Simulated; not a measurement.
# Ba6N4Ge4, PBEsol: a self-consistent calculation at fixed positions

Program: an electronic-structure code (development build), plane waves with its own PAW datasets. The cell is strained, with displaced atoms. It was generated, and needn't be a real material.

## Input

Lengths are in Å, energies in eV and positions fractional. Keys for the starting density, mixing and convergence are left out.

```yaml
crystal:
  lattice:
    - [9.256153, 0.018885, 0.084047]
    - [0.007944, 4.007202, 0.043846]
    - [-3.815243, 0.092705, 8.990936]
  atoms:
    - { symbol: Ba, position: [0.039776, 0.201442, 0.193289] }
    - { symbol: Ba, position: [0.967342, 0.755742, 0.85109] }
    - { symbol: "N", position: [0.055383, 0.27146, 0.669073] }
    - { symbol: "N", position: [0.920399, 0.750458, 0.320826] }
    - { symbol: "N", position: [0.183544, 0.269177, 0.994003] }
    - { symbol: "N", position: [0.827379, 0.763757, 0.998784] }
    - { symbol: Ge, position: [0.257118, 0.209079, 0.859623] }
    - { symbol: Ge, position: [0.756994, 0.778536, 0.170279] }
    - { symbol: Ge, position: [0.393975, 0.216838, 0.442766] }
    - { symbol: Ge, position: [0.580343, 0.749131, 0.570762] }
    - { symbol: Ba, position: [0.603698, 0.256353, 0.850048] }
    - { symbol: Ba, position: [0.399736, 0.75096, 0.146086] }
    - { symbol: Ba, position: [0.814818, 0.233245, 0.445061] }
    - { symbol: Ba, position: [0.194909, 0.741579, 0.541709] }
kpoints:
  mp_grid: { grid: [2, 5, 2], shift: [0.5, 0.5, 0.5] }
magnetization:
  spin_polarized: false
scf:
  occupations: { method: fermi_dirac }
  lower_state_search: "off"
hamiltonian:
  pseudopotentials: { kind: paw }
  xc: pbesol
basis:
  ecutwfc: 420
```

## Result

- Free energy: -53710.6782 eV per cell, -3836.4770 eV per atom (its zero depends on the PAW datasets)
- Energy extrapolated to zero smearing: -53710.5976 eV per cell
- Valence electrons: 136
- k-points at the start of the run: 10
- Spin: not polarised

Electrons near each atom are the smooth valence density's integral over a sphere (radii in Å: Ba 1.40, N 1.02, Ge 1.40). The spheres may overlap, only waves up to 11 Å⁻¹ are summed, and the values aren't ionic charges.

| Atom | Electrons |
|---|---|
| Ba 1 | 7.48 |
| Ba 2 | 7.56 |
| N 3 | 4.64 |
| N 4 | 5.04 |
| N 5 | 4.92 |
| N 6 | 4.76 |
| Ge 7 | 13.62 |
| Ge 8 | 13.90 |
| Ge 9 | 12.95 |
| Ge 10 | 12.88 |
| Ba 11 | 7.42 |
| Ba 12 | 7.42 |
| Ba 13 | 7.49 |
| Ba 14 | 7.47 |

Long-wave Fourier components of the smooth valence density, as its integral over the cell times exp(-iG·r), in electrons:

| h k l | d, Å | Re | Im |
|---|---|---|---|
| 0 0 1 | 9.024 | -2.47 | -1.93 |
| 1 0 0 | 8.553 | 0.29 | -1.65 |
| 1 0 -1 | 7.895 | 0.97 | 3.54 |
| 1 0 1 | 5.281 | 26.7 | -2.79 |
| 1 0 -2 | 4.824 | -26.4 | -9.94 |
| 2 0 -1 | 4.606 | -35.1 | -3.54 |
| 0 0 2 | 4.512 | 11.6 | 2.82 |
| 2 0 0 | 4.277 | -8.30 | 4.68 |
| 0 1 0 | 4.006 | 8.28 | 0.77 |
| 2 0 -2 | 3.948 | 11.4 | 7.17 |
| 0 1 1 | 3.692 | 13.6 | -2.43 |
| 1 1 0 | 3.645 | -31.4 | -1.24 |
| 0 1 -1 | 3.632 | -11.5 | 2.53 |
| 1 -1 0 | 3.611 | 30.3 | -0.86 |

This state isn't known to be the ground state.
